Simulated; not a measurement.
# Er2Co10, PBE: a self-consistent calculation at fixed positions

Program: an electronic-structure code (development build), plane waves with its own PAW datasets. The cell is disordered. It was generated, and needn't be a real material.

## Input

Lengths are in Å, energies in eV and positions fractional. Keys for the starting density, mixing and convergence are left out.

```yaml
crystal:
  lattice:
    - [5.856394, -0.414848, -0.878762]
    - [0.104464, 5.318866, -0.619047]
    - [0.03287, -0.61701, 5.513773]
  atoms:
    - { symbol: Er, position: [0.940401, 0.836394, 0.045076] }
    - { symbol: Er, position: [0.188225, 0.313233, 0.976443] }
    - { symbol: Co, position: [0.922428, 0.656565, 0.452639] }
    - { symbol: Co, position: [0.066301, 0.257085, 0.403919] }
    - { symbol: Co, position: [0.314407, 0.843089, 0.395102] }
    - { symbol: Co, position: [0.517394, 0.682456, 0.072545] }
    - { symbol: Co, position: [0.60871, 0.71783, 0.655413] }
    - { symbol: Co, position: [0.244832, 0.699285, 0.741099] }
    - { symbol: Co, position: [0.431666, 0.302812, 0.605294] }
    - { symbol: Co, position: [0.817425, 0.37343, 0.681829] }
    - { symbol: Co, position: [0.585513, 0.108634, 0.92203] }
    - { symbol: Co, position: [0.691145, 0.989829, 0.410057] }
kpoints:
  mp_grid: { grid: [3, 4, 4], shift: [0.0, 0.0, 0.0] }
magnetization:
  spin_polarized: false
scf:
  occupations: { method: fermi_dirac }
  lower_state_search: "off"
hamiltonian:
  pseudopotentials: { kind: paw }
  xc: pbe
basis:
  ecutwfc: 420
```

## Result

- Free energy: -75426.7079 eV per cell, -6285.5590 eV per atom (its zero depends on the PAW datasets)
- Energy extrapolated to zero smearing: -75425.8183 eV per cell
- Valence electrons: 214
- k-points at the start of the run: 26
- Spin: not polarised

Electrons near each atom are the smooth valence density's integral over a sphere (radii in Å: Er 1.40, Co 1.39). The spheres may overlap, only waves up to 11 Å⁻¹ are summed, and the values aren't ionic charges.

| Atom | Electrons |
|---|---|
| Er 1 | 20.43 |
| Er 2 | 20.31 |
| Co 3 | 16.94 |
| Co 4 | 16.86 |
| Co 5 | 16.84 |
| Co 6 | 16.85 |
| Co 7 | 17.25 |
| Co 8 | 17.00 |
| Co 9 | 16.94 |
| Co 10 | 17.07 |
| Co 11 | 16.60 |
| Co 12 | 16.99 |

Long-wave Fourier components of the smooth valence density, as its integral over the cell times exp(-iG·r), in electrons:

| h k l | d, Å | Re | Im |
|---|---|---|---|
| 1 0 0 | 5.871 | -6.66 | 2.05 |
| 0 0 1 | 5.349 | -16.1 | 18.5 |
| 0 1 0 | 5.207 | -0.99 | 18.3 |
| 1 0 -1 | 4.274 | 0.44 | 10.1 |
| 0 1 -1 | 4.257 | -6.18 | 23.3 |
| 1 -1 0 | 4.029 | -1.99 | 19.8 |
| 1 1 0 | 3.775 | -20.6 | 4.83 |
| 1 0 1 | 3.696 | -4.35 | -27.5 |
| 1 1 -1 | 3.552 | 7.68 | 9.08 |
| 0 1 1 | 3.362 | 16.5 | -23.6 |
| 1 -1 1 | 3.349 | 30.5 | -4.49 |
| 1 -1 -1 | 3.101 | 10.9 | 20.9 |
| 2 0 0 | 2.935 | 5.89 | -6.38 |
| 1 1 1 | 2.763 | -0.44 | 24.2 |

This state isn't known to be the ground state.
